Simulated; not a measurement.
# Ti4Ga2O8, a composed functional: a self-consistent calculation at fixed positions

Program: an electronic-structure code (development build), plane waves with its own PAW datasets. The cell is a known structure type with other elements put in, at an estimated volume. It was generated, and needn't be a real material.

## Input

Lengths are in Å, energies in eV and positions fractional. Keys for the starting density, mixing and convergence are left out.

```yaml
crystal:
  lattice:
    - [0.0, 4.24318783, 4.24318783]
    - [4.24318783, 0.0, 4.24318783]
    - [4.24318783, 4.24318783, 0.0]
  atoms:
    - { symbol: Ti, position: [0.5, 0.5, 0.5] }
    - { symbol: Ti, position: [0.0, 0.5, 0.5] }
    - { symbol: Ti, position: [0.5, 0.5, 0.0] }
    - { symbol: Ti, position: [0.5, 0.0, 0.5] }
    - { symbol: Ga, position: [0.125, 0.125, 0.125] }
    - { symbol: Ga, position: [0.875, 0.875, 0.875] }
    - { symbol: O, position: [0.2435, 0.2435, 0.2435] }
    - { symbol: O, position: [0.2305, 0.7565, 0.7565] }
    - { symbol: O, position: [0.2435, 0.2435, 0.7695] }
    - { symbol: O, position: [0.7565, 0.2305, 0.7565] }
    - { symbol: O, position: [0.7695, 0.2435, 0.2435] }
    - { symbol: O, position: [0.7565, 0.7565, 0.7565] }
    - { symbol: O, position: [0.2435, 0.7695, 0.2435] }
    - { symbol: O, position: [0.7565, 0.7565, 0.2305] }
kpoints:
  mp_grid: { grid: [4, 4, 4], shift: [0.0, 0.0, 0.0] }
magnetization:
  spin_polarized: false
scf:
  occupations: { method: fermi_dirac }
  lower_state_search: "off"
hamiltonian:
  pseudopotentials: { kind: paw }
  xc:
    exchange: { pbe: { weight: 1.0, kappa: 1.083, mu: 0.1469 } }
    correlation: pbe
basis:
  ecutwfc: 420
```

## Result

- Free energy: -21923.3327 eV per cell, -1565.9523 eV per atom (its zero depends on the PAW datasets)
- Energy extrapolated to zero smearing: -21923.2044 eV per cell
- Valence electrons: 122
- k-points at the start of the run: 8
- Spin: not polarised

Electrons near each atom are the smooth valence density's integral over a sphere (radii in Å: Ti 1.40, Ga 1.40, O 0.95). The spheres may overlap, only waves up to 11 Å⁻¹ are summed, and the values aren't ionic charges.

| Atom | Electrons |
|---|---|
| Ti 1 | 11.08 |
| Ti 2 | 11.08 |
| Ti 3 | 11.08 |
| Ti 4 | 11.08 |
| Ga 5 | 14.48 |
| Ga 6 | 14.48 |
| O 7 | 5.76 |
| O 8 | 5.76 |
| O 9 | 5.76 |
| O 10 | 5.76 |
| O 11 | 5.76 |
| O 12 | 5.76 |
| O 13 | 5.76 |
| O 14 | 5.76 |

Long-wave Fourier components of the smooth valence density, as its integral over the cell times exp(-iG·r), in electrons:

| h k l | d, Å | Re | Im |
|---|---|---|---|
| 0 0 1 | 4.900 | -1.08 | 0.00 |
| 0 1 0 | 4.900 | -1.08 | 0.00 |
| 1 0 0 | 4.900 | -1.08 | 0.00 |
| 1 1 1 | 4.900 | 1.08 | 0.00 |
| 0 1 -1 | 3.000 | 18.3 | 0.00 |
| 1 0 -1 | 3.000 | 18.3 | 0.00 |
| 1 1 2 | 3.000 | -18.3 | 0.00 |
| 1 -1 0 | 3.000 | 18.3 | 0.00 |
| 1 2 1 | 3.000 | -18.3 | 0.00 |
| 2 1 1 | 3.000 | -18.3 | 0.00 |
| 0 1 2 | 2.559 | -25.0 | 0.00 |
| 0 2 1 | 2.559 | -25.0 | 0.00 |
| 1 0 2 | 2.559 | -25.0 | 0.00 |
| 1 1 -1 | 2.559 | 25.0 | 0.00 |

This state isn't known to be the ground state.
